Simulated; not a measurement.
# Cr2Ag2Se2, a composed functional: a self-consistent calculation at fixed positions

Program: an electronic-structure code (development build), plane waves with its own PAW datasets. The cell is a known structure type with other elements put in, at an estimated volume. It was generated, and needn't be a real material.

## Input

Lengths are in Å, energies in eV and positions fractional. Keys for the starting density, mixing and convergence are left out.

```yaml
crystal:
  lattice:
    - [4.076554, 0.0, 0.0]
    - [0.0, 4.041797, 0.0]
    - [0.0, 0.0, 6.266275]
  atoms:
    - { symbol: Cr, position: [0.25, 0.75, 0.105], spin: 3.0 }
    - { symbol: Cr, position: [0.75, 0.25, 0.895], spin: 3.0 }
    - { symbol: Ag, position: [0.25, 0.25, 0.449] }
    - { symbol: Ag, position: [0.75, 0.75, 0.551] }
    - { symbol: Se, position: [0.25, 0.25, 0.873] }
    - { symbol: Se, position: [0.75, 0.75, 0.127] }
kpoints:
  mp_grid: { grid: [5, 5, 3], shift: [0, 0, 0] }
magnetization:
  spin_polarized: true
scf:
  occupations: { method: gaussian, width: 0.022 }
hamiltonian:
  pseudopotentials: { kind: paw }
  xc:
    exchange: pbe
    correlation: pbe
    exx: { coeff: 0.19, omega: 0.156 }
basis:
  ecutwfc: 420
```

## Result

- Free energy: -32875.8984 eV per cell, -5479.3164 eV per atom (its zero depends on the PAW datasets)
- Energy extrapolated to zero smearing: -32875.8981 eV per cell
- Valence electrons: 98
- k-points at the start of the run: 18
- Spin: collinear
- Total spin moment of the cell: about 6.2 μB

Electrons near each atom are the smooth valence density's integral over a sphere (radii in Å: Cr 1.40, Ag 1.40, Se 1.40). The spheres may overlap, only waves up to 11 Å⁻¹ are summed, and the values aren't ionic charges. The spin moments are the program's own, from other spheres that don't overlap.

| Atom | Electrons | Spin moment, μB |
|---|---|---|
| Cr 1 | 14.30 | 2.60 |
| Cr 2 | 14.30 | 2.60 |
| Ag 3 | 18.03 | -0.02 |
| Ag 4 | 18.03 | -0.02 |
| Se 5 | 15.92 | -0.08 |
| Se 6 | 15.92 | -0.08 |

Long-wave Fourier components of the smooth valence density, as its integral over the cell times exp(-iG·r), in electrons:

| h k l | d, Å | Re | Im |
|---|---|---|---|
| 0 0 1 | 6.266 | 7.48 | 0.00 |
| 1 0 1 | 3.417 | -4.40 | 0.00 |
| 1 0 -1 | 3.417 | 4.40 | 0.00 |
| 0 1 1 | 3.397 | 20.6 | 0.00 |
| 0 1 -1 | 3.397 | -20.6 | 0.00 |
| 0 0 2 | 3.133 | 25.2 | 0.00 |
| 1 1 0 | 2.870 | -27.2 | 0.00 |
| 1 -1 0 | 2.870 | 27.2 | 0.00 |
| 1 1 1 | 2.610 | 21.1 | 0.00 |
| 1 1 -1 | 2.610 | 21.1 | 0.00 |
| 1 -1 1 | 2.610 | -21.1 | 0.00 |
| 1 -1 -1 | 2.610 | -21.1 | 0.00 |
| 1 0 2 | 2.484 | 16.0 | 0.00 |
| 1 0 -2 | 2.484 | -16.0 | 0.00 |

This state isn't known to be the ground state.
